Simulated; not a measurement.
# Pb3Pt, r2SCAN with spin-orbit coupling: a self-consistent calculation at fixed positions

Program: an electronic-structure code (development build), plane waves with its own PAW datasets. The cell is a known structure type with other elements put in, then strained and with its atoms displaced. It was generated, and needn't be a real material.

## Input

Lengths are in Å, energies in eV and positions fractional. Keys for the starting density, mixing and convergence are left out.

```yaml
crystal:
  lattice:
    - [4.544812, -0.034043, -0.047126]
    - [-0.034043, 4.515411, -0.042362]
    - [-0.047126, -0.042362, 4.555442]
  atoms:
    - { symbol: Pb, position: [0.999187, 0.497999, 0.493246] }
    - { symbol: Pb, position: [0.500881, 0.008773, 0.494572] }
    - { symbol: Pb, position: [0.509305, 0.493489, 0.006211] }
    - { symbol: Pt, position: [0.997038, 0.997672, 0.996587] }
kpoints:
  mp_grid: { grid: [4, 4, 4], shift: [0.5, 0.5, 0.0] }
magnetization:
  noncollinear: true
  spin_orbit: true
scf:
  occupations: { method: fermi_dirac, width: 0.1267 }
hamiltonian:
  pseudopotentials: { kind: paw_fr }
  xc: r2scan
basis:
  ecutwfc: 500
```

## Result

- Free energy: -48173.5250 eV per cell, -12043.3812 eV per atom (its zero depends on the PAW datasets)
- Energy extrapolated to zero smearing: -48173.4754 eV per cell
- Valence electrons: 60
- k-points at the start of the run: 32
- Spin: spinor wavefunctions, with every site's spin moment under 0.01 μB

Electrons near each atom are the smooth valence density's integral over a sphere (radii in Å: Pb 1.40, Pt 1.40). The spheres may overlap, only waves up to 11 Å⁻¹ are summed, and the values aren't ionic charges.

| Atom | Electrons |
|---|---|
| Pb 1 | 12.10 |
| Pb 2 | 12.10 |
| Pb 3 | 12.10 |
| Pt 4 | 16.84 |

Long-wave Fourier components of the smooth valence density, as its integral over the cell times exp(-iG·r), in electrons:

| h k l | d, Å | Re | Im |
|---|---|---|---|
| 0 0 1 | 4.554 | 4.06 | -0.88 |
| 1 0 0 | 4.544 | 4.07 | 0.98 |
| 0 1 0 | 4.514 | 4.05 | -0.90 |
| 1 0 -1 | 3.251 | 3.60 | 0.11 |
| 0 1 -1 | 3.237 | 3.65 | -0.24 |
| 1 -1 0 | 3.227 | 3.55 | -1.08 |
| 1 0 1 | 3.183 | 3.60 | 1.09 |
| 1 1 0 | 3.178 | 3.56 | 0.59 |
| 0 1 1 | 3.176 | 3.54 | 1.00 |
| 1 1 -1 | 2.641 | 28.9 | -0.51 |
| 1 -1 -1 | 2.635 | 28.9 | -0.76 |
| 1 -1 1 | 2.631 | 28.8 | 0.12 |
| 1 1 1 | 2.573 | 28.0 | 0.36 |
| 0 0 2 | 2.277 | 23.6 | 0.74 |

This state isn't known to be the ground state.
